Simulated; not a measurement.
# Cr2F12Mg2B4Os6Lu2, r2SCAN: a self-consistent calculation at fixed positions

Program: an electronic-structure code (development build), plane waves with its own PAW datasets. The cell is a stack of two films. It was generated, and needn't be a real material.

## Input

Lengths are in Å, energies in eV and positions fractional. Keys for the starting density, mixing and convergence are left out.

```yaml
crystal:
  lattice:
    - [5.307549, 0.008362, 0.05786]
    - [-2.661016, -4.706579, -0.001914]
    - [0.170952, -0.092169, 15.548861]
  atoms:
    - { symbol: Cr, position: [0.992544, 0.322438, 0.091808] }
    - { symbol: Cr, position: [0.64617, 0.69266, 0.358313] }
    - { symbol: F, position: [0.680871, 0.362581, 0.033823] }
    - { symbol: F, position: [0.359327, 0.68831, 0.284879] }
    - { symbol: F, position: [0.312148, 0.586852, 0.024731] }
    - { symbol: F, position: [0.983492, 0.943578, 0.301304] }
    - { symbol: F, position: [0.905106, 0.032291, 0.026363] }
    - { symbol: F, position: [0.638746, 0.341871, 0.301757] }
    - { symbol: F, position: [0.323076, 0.309926, 0.148719] }
    - { symbol: F, position: [0.935167, 0.598486, 0.42993] }
    - { symbol: F, position: [0.61314, 0.006369, 0.16503] }
    - { symbol: F, position: [0.328757, 0.399604, 0.420262] }
    - { symbol: F, position: [0.038525, 0.61943, 0.154499] }
    - { symbol: F, position: [0.685657, 0.979665, 0.428594] }
    - { symbol: Mg, position: [0.341749, 0.010379, 0.219837] }
    - { symbol: Mg, position: [0.007328, 0.329512, 0.486722] }
    - { symbol: B, position: [0.097415, 0.834579, 0.602208] }
    - { symbol: B, position: [0.111653, 0.824477, 0.815174] }
    - { symbol: B, position: [0.799993, 0.211035, 0.595587] }
    - { symbol: B, position: [0.783651, 0.199573, 0.818389] }
    - { symbol: Os, position: [0.464427, 0.004262, 0.700523] }
    - { symbol: Os, position: [0.402704, 0.033237, 0.910951] }
    - { symbol: Os, position: [0.017108, 0.00172, 0.70314] }
    - { symbol: Os, position: [0.925749, 0.986033, 0.924023] }
    - { symbol: Os, position: [0.909014, 0.472927, 0.712318] }
    - { symbol: Os, position: [0.939911, 0.47704, 0.907383] }
    - { symbol: Lu, position: [0.429792, 0.512393, 0.593425] }
    - { symbol: Lu, position: [0.458044, 0.497558, 0.802623] }
kpoints:
  mp_grid: { grid: [4, 4, 2], shift: [0.0, 0.5, 0.5] }
magnetization:
  spin_polarized: false
scf:
  occupations: { method: fermi_dirac }
  lower_state_search: "off"
hamiltonian:
  pseudopotentials: { kind: paw }
  xc: r2scan
basis:
  ecutwfc: 500
```

## Result

- Free energy: -118831.4202 eV per cell, -4243.9793 eV per atom (its zero depends on the PAW datasets)
- Energy extrapolated to zero smearing: -118830.9492 eV per cell
- Valence electrons: 290
- k-points at the start of the run: 16
- Spin: not polarised

Electrons near each atom are the smooth valence density's integral over a sphere (radii in Å: Cr 1.40, F 0.96, Mg 1.40, B 1.15, Os 1.40, Lu 1.40). The spheres may overlap, only waves up to 11 Å⁻¹ are summed, and the values aren't ionic charges.

| Atom | Electrons |
|---|---|
| Cr 1 | 14.52 |
| Cr 2 | 14.11 |
| F 3 | 6.68 |
| F 4 | 6.71 |
| F 5 | 6.69 |
| F 6 | 6.73 |
| F 7 | 7.14 |
| F 8 | 6.69 |
| F 9 | 6.71 |
| F 10 | 6.72 |
| F 11 | 6.80 |
| F 12 | 6.79 |
| F 13 | 6.74 |
| F 14 | 6.76 |
| Mg 15 | 10.19 |
| Mg 16 | 10.09 |
| B 17 | 2.81 |
| B 18 | 3.27 |
| B 19 | 2.81 |
| B 20 | 3.39 |
| Os 21 | 15.23 |
| Os 22 | 15.07 |
| Os 23 | 15.36 |
| Os 24 | 16.05 |
| Os 25 | 15.30 |
| Os 26 | 15.17 |
| Lu 27 | 22.76 |
| Lu 28 | 22.94 |

Long-wave Fourier components of the smooth valence density, as its integral over the cell times exp(-iG·r), in electrons:

| h k l | d, Å | Re | Im |
|---|---|---|---|
| 0 0 1 | 15.545 | 14.8 | 35.6 |
| 0 0 2 | 7.773 | -18.5 | 7.31 |
| 0 0 3 | 5.182 | 14.6 | -7.12 |
| 0 1 0 | 4.702 | -26.3 | -13.6 |
| 1 -1 0 | 4.628 | 9.63 | 16.9 |
| 1 0 0 | 4.615 | -5.95 | -1.16 |
| 0 1 1 | 4.515 | 25.0 | -26.6 |
| 0 1 -1 | 4.486 | 12.5 | -5.43 |
| 1 0 1 | 4.455 | 25.2 | -4.26 |
| 1 -1 1 | 4.452 | -16.0 | 0.92 |
| 1 -1 -1 | 4.420 | -28.3 | -19.4 |
| 1 0 -1 | 4.394 | 14.1 | 2.55 |
| 0 1 2 | 4.044 | -30.3 | -11.4 |
| 1 0 2 | 4.012 | 5.05 | 6.89 |

This state isn't known to be the ground state.
